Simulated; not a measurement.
# Sr2Br3Ni, a composed functional +U: a self-consistent calculation at fixed positions

Program: an electronic-structure code (development build), plane waves with its own PAW datasets. The cell is a known structure type with other elements put in, at an estimated volume. It was generated, and needn't be a real material.

## Input

Lengths are in Å, energies in eV and positions fractional. Keys for the starting density, mixing and convergence are left out.

```yaml
crystal:
  lattice:
    - [2.96717129, 3.03999582, 0.0]
    - [2.96717129, -3.03999582, 0.0]
    - [1.87781631, 0.0, -13.27731442]
  atoms:
    - { symbol: Sr, position: [0.433, 0.433, 0.728] }
    - { symbol: Sr, position: [0.567, 0.567, 0.272] }
    - { symbol: Br, position: [0.0, 0.0, 0.657] }
    - { symbol: Br, position: [0.0, 0.0, 0.343] }
    - { symbol: Ni, position: [0.0, 0.0, 0.5] }
    - { symbol: Br, position: [0.5, 0.5, 0.5] }
kpoints:
  mp_grid: { grid: [4, 4, 2], shift: [0.0, 0.0, 0.5] }
magnetization:
  spin_polarized: false
scf:
  occupations: { method: fermi_dirac }
  lower_state_search: "off"
hamiltonian:
  pseudopotentials: { kind: paw }
  xc: { exchange: { rpbe: 0.88, b88: 0.12 }, correlation: lda }
  hubbard:
    projectors: all-electron-ortho-atomic
    sites: [{ species: Ni, l: d, u_eff: 3.24 }]
basis:
  ecutwfc: 420
```

## Result

- Free energy: -21557.2201 eV per cell, -3592.8700 eV per atom (its zero depends on the PAW datasets)
- Energy extrapolated to zero smearing: -21557.1656 eV per cell
- Valence electrons: 59
- k-points at the start of the run: 10
- Spin: not polarised

Electrons near each atom are the smooth valence density's integral over a sphere (radii in Å: Sr 1.40, Br 1.40, Ni 1.38). The spheres may overlap, only waves up to 11 Å⁻¹ are summed, and the values aren't ionic charges.

| Atom | Electrons |
|---|---|
| Sr 1 | 8.01 |
| Sr 2 | 8.01 |
| Br 3 | 6.44 |
| Br 4 | 6.44 |
| Ni 5 | 18.05 |
| Br 6 | 6.19 |

Eigenvalues of the Hubbard occupation matrices (for one spin):

- Ni 5 3d: 0.83 0.94 0.95 0.97 0.97

Long-wave Fourier components of the smooth valence density, as its integral over the cell times exp(-iG·r), in electrons:

| h k l | d, Å | Re | Im |
|---|---|---|---|
| 0 0 1 | 13.277 | -34.4 | 0.00 |
| 0 0 2 | 6.639 | 3.00 | 0.00 |
| 0 0 3 | 4.426 | -5.96 | 0.00 |
| 0 1 0 | 4.225 | 8.61 | 0.00 |
| 1 0 0 | 4.225 | 8.61 | 0.00 |
| 0 1 1 | 4.149 | -9.22 | 0.00 |
| 1 0 1 | 4.149 | -9.22 | 0.00 |
| 0 1 -1 | 3.914 | -18.8 | 0.00 |
| 1 0 -1 | 3.914 | -18.8 | 0.00 |
| 0 1 2 | 3.739 | 16.4 | 0.00 |
| 1 0 2 | 3.739 | 16.4 | 0.00 |
| 0 1 -2 | 3.412 | 18.6 | 0.00 |
| 1 0 -2 | 3.412 | 18.6 | 0.00 |
| 0 0 4 | 3.319 | 22.1 | 0.00 |

This state isn't known to be the ground state.
